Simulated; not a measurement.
# Pt5Sr, a composed functional: a self-consistent calculation at fixed positions

Program: an electronic-structure code (development build), plane waves with its own PAW datasets. The cell is strained, with displaced atoms. It was generated, and needn't be a real material.

## Input

Lengths are in Å, energies in eV and positions fractional. Keys for the starting density, mixing and convergence are left out.

```yaml
crystal:
  lattice:
    - [5.576554, -0.08623, -0.133567]
    - [-2.862954, 4.910774, 0.193616]
    - [-0.108002, 0.118422, 4.455532]
  atoms:
    - { symbol: Pt, position: [0.51088, 0.969545, 0.493566] }
    - { symbol: Pt, position: [0.52184, 0.468755, 0.494675] }
    - { symbol: Pt, position: [0.03539, 0.512922, 0.473147] }
    - { symbol: Pt, position: [0.306396, 0.63295, 0.041408] }
    - { symbol: Pt, position: [0.644498, 0.359579, 0.98484] }
    - { symbol: Sr, position: [0.013446, 0.986816, 0.000526] }
kpoints:
  mp_grid: { grid: [2, 2, 3], shift: [0, 0, 0] }
magnetization:
  spin_polarized: false
scf:
  occupations: { method: fermi_dirac }
hamiltonian:
  pseudopotentials: { kind: paw }
  xc:
    exchange: pbe
    correlation: pbe
    exx: [{ coeff: 0.217, omega: 0.722 }, { coeff: 0.083 }]
basis:
  ecutwfc: 420
```

## Result

The hybrid ran on the mesh above. Its free energy and density were then corrected to a 4×4×4 mesh, by adding the change that a PBE run showed between the two meshes.

- Free energy: -66167.5972 eV per cell, -11027.9329 eV per atom (its zero depends on the PAW datasets)
- Valence electrons: 100
- k-points at the start of the run: 8
- Spin: not polarised

Electrons near each atom are the smooth valence density's integral over a sphere (radii in Å: Pt 1.40, Sr 1.40). The spheres may overlap, only waves up to 11 Å⁻¹ are summed, and the values aren't ionic charges.

| Atom | Electrons |
|---|---|
| Pt 1 | 16.93 |
| Pt 2 | 17.12 |
| Pt 3 | 17.13 |
| Pt 4 | 17.14 |
| Pt 5 | 17.09 |
| Sr 6 | 8.03 |

Long-wave Fourier components of the smooth valence density, as its integral over the cell times exp(-iG·r), in electrons:

| h k l | d, Å | Re | Im |
|---|---|---|---|
| 1 -1 0 | 4.894 | -18.0 | -1.47 |
| 0 1 0 | 4.861 | -26.8 | 1.24 |
| 1 0 0 | 4.774 | -21.9 | -2.99 |
| 0 0 1 | 4.447 | -7.70 | -5.75 |
| 1 -1 -1 | 3.407 | 5.08 | -6.39 |
| 0 1 1 | 3.369 | 4.94 | 2.14 |
| 1 0 -1 | 3.279 | 10.0 | -0.98 |
| 1 0 1 | 3.230 | 1.82 | -2.39 |
| 0 1 -1 | 3.200 | -1.80 | -4.20 |
| 1 -1 1 | 3.187 | 12.6 | 0.17 |
| 1 -2 0 | 2.837 | 15.2 | 10.1 |
| 2 -1 0 | 2.785 | 14.2 | 9.58 |
| 1 1 0 | 2.767 | 13.7 | 5.82 |
| 1 -2 -1 | 2.470 | 27.0 | -4.43 |

This state isn't known to be the ground state.
